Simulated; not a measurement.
# O6Ag7N, a composed functional: a self-consistent calculation at fixed positions

Program: an electronic-structure code (development build), plane waves with its own PAW datasets. The cell is strained, with displaced atoms. It was generated, and needn't be a real material.

## Input

Lengths are in Å, energies in eV and positions fractional. Keys for the starting density, mixing and convergence are left out.

```yaml
crystal:
  lattice:
    - [-0.009969, 4.996017, 5.005863]
    - [5.045086, -0.043552, 5.039445]
    - [5.003208, 4.987721, -0.001673]
  atoms:
    - { symbol: O, position: [0.235337, 0.301827, 0.241099] }
    - { symbol: Ag, position: [0.523735, 0.977751, 0.995718] }
    - { symbol: Ag, position: [0.476195, 0.018598, 0.501434] }
    - { symbol: Ag, position: [0.993085, 0.493102, 0.515675] }
    - { symbol: Ag, position: [0.014421, 0.503913, 0.958378] }
    - { symbol: Ag, position: [0.477487, 0.464728, 0.031143] }
    - { symbol: Ag, position: [0.010951, 0.971816, 0.52412] }
    - { symbol: O, position: [0.732075, 0.758757, 0.743383] }
    - { symbol: Ag, position: [0.483612, 0.490849, 0.508698] }
    - { symbol: O, position: [0.121113, 0.143483, 0.128226] }
    - { symbol: O, position: [0.687058, 0.08735, 0.122219] }
    - { symbol: O, position: [0.153427, 0.155053, 0.579789] }
    - { symbol: O, position: [0.109731, 0.613738, 0.15602] }
    - { symbol: "N", position: [0.019518, 0.966504, 0.984657] }
kpoints:
  mp_grid: { grid: [3, 3, 3], shift: [0.0, 0.5, 0.0] }
magnetization:
  spin_polarized: false
scf:
  occupations: { method: fermi_dirac }
  lower_state_search: "off"
hamiltonian:
  pseudopotentials: { kind: paw }
  xc:
    exchange: { pbe: { weight: 1.0, kappa: 1.264, mu: 0.1798 } }
    correlation: lda
basis:
  ecutwfc: 420
```

## Result

- Free energy: -57118.7767 eV per cell, -4079.9126 eV per atom (its zero depends on the PAW datasets)
- Energy extrapolated to zero smearing: -57118.6255 eV per cell
- Valence electrons: 174
- k-points at the start of the run: 14
- Spin: not polarised

Electrons near each atom are the smooth valence density's integral over a sphere (radii in Å: O 0.95, Ag 1.40, N 1.02). The spheres may overlap, only waves up to 11 Å⁻¹ are summed, and the values aren't ionic charges.

| Atom | Electrons |
|---|---|
| O 1 | 5.46 |
| Ag 2 | 17.85 |
| Ag 3 | 18.18 |
| Ag 4 | 18.13 |
| Ag 5 | 17.91 |
| Ag 6 | 18.02 |
| Ag 7 | 17.86 |
| O 8 | 5.43 |
| Ag 9 | 17.78 |
| O 10 | 5.40 |
| O 11 | 5.42 |
| O 12 | 5.59 |
| O 13 | 5.47 |
| N 14 | 4.11 |

Long-wave Fourier components of the smooth valence density, as its integral over the cell times exp(-iG·r), in electrons:

| h k l | d, Å | Re | Im |
|---|---|---|---|
| 0 1 0 | 5.845 | -6.67 | -8.55 |
| 1 0 0 | 5.793 | -2.49 | -13.3 |
| 0 0 1 | 5.780 | -6.66 | -2.46 |
| 1 1 1 | 5.778 | -2.50 | 7.04 |
| 0 1 1 | 5.029 | -21.6 | 2.02 |
| 1 1 0 | 5.023 | -26.3 | 11.6 |
| 1 0 1 | 5.013 | -21.6 | 10.9 |
| 1 -1 0 | 3.569 | 0.08 | 2.33 |
| 1 2 1 | 3.565 | -0.73 | -7.79 |
| 0 1 -1 | 3.561 | 1.85 | 0.09 |
| 1 0 -1 | 3.543 | -0.20 | -0.35 |
| 2 1 1 | 3.536 | 0.10 | -1.59 |
| 1 1 2 | 3.532 | -0.07 | -8.08 |
| 0 2 1 | 3.047 | -13.5 | 3.70 |

This state isn't known to be the ground state.
